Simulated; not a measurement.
# Rh2Si, HSE06: a self-consistent calculation at fixed positions

Program: an electronic-structure code (development build), plane waves with its own PAW datasets. The cell is a known structure type with other elements put in, then strained and with its atoms displaced. It was generated, and needn't be a real material.

## Input

Lengths are in Å, energies in eV and positions fractional. Keys for the starting density, mixing and convergence are left out.

```yaml
crystal:
  lattice:
    - [3.048684, 0.005396, 0.011214]
    - [-1.519669, 2.580025, -0.077791]
    - [0.018254, -0.13568, 4.871907]
  atoms:
    - { symbol: Rh, position: [0.669787, 0.330876, 0.806895] }
    - { symbol: Rh, position: [0.373135, 0.718865, 0.282392] }
    - { symbol: Si, position: [0.015416, 0.03136, 0.010827] }
kpoints:
  mp_grid: { grid: [4, 4, 2], shift: [0, 0, 0] }
magnetization:
  spin_polarized: false
scf:
  occupations: { method: cold, width: 0.0116 }
hamiltonian:
  pseudopotentials: { kind: paw }
  xc: hse06
basis:
  ecutwfc: 420
```

## Result

The hybrid ran on the mesh above. Its free energy and density were then corrected to a 7×7×4 mesh, by adding the change that a PBE run showed between the two meshes.

- Free energy: -13444.5729 eV per cell, -4481.5243 eV per atom (its zero depends on the PAW datasets)
- Valence electrons: 38
- k-points at the start of the run: 20
- Spin: not polarised

Electrons near each atom are the smooth valence density's integral over a sphere (radii in Å: Rh 1.40, Si 1.40). The spheres may overlap, only waves up to 11 Å⁻¹ are summed, and the values aren't ionic charges.

| Atom | Electrons |
|---|---|
| Rh 1 | 17.29 |
| Rh 2 | 16.80 |
| Si 3 | 6.70 |

Long-wave Fourier components of the smooth valence density, as its integral over the cell times exp(-iG·r), in electrons:

| h k l | d, Å | Re | Im |
|---|---|---|---|
| 0 0 1 | 4.866 | 4.63 | -0.79 |
| 1 0 0 | 2.629 | -10.5 | 1.49 |
| 1 -1 0 | 2.620 | -9.64 | -0.17 |
| 0 1 0 | 2.580 | -5.69 | 0.82 |
| 0 0 2 | 2.433 | -14.1 | 9.16 |
| 1 -1 1 | 2.341 | 13.1 | -3.36 |
| 1 0 -1 | 2.335 | 12.7 | 1.82 |
| 0 1 -1 | 2.334 | -15.6 | -2.07 |
| 1 0 1 | 2.292 | -12.4 | 5.55 |
| 1 -1 -1 | 2.274 | -13.3 | -4.17 |
| 0 1 1 | 2.228 | 13.2 | -6.09 |
| 0 1 -2 | 1.821 | 1.86 | 0.84 |
| 1 -1 2 | 1.815 | 6.53 | -3.92 |
| 1 0 -2 | 1.806 | 7.28 | 3.30 |

This state isn't known to be the ground state.
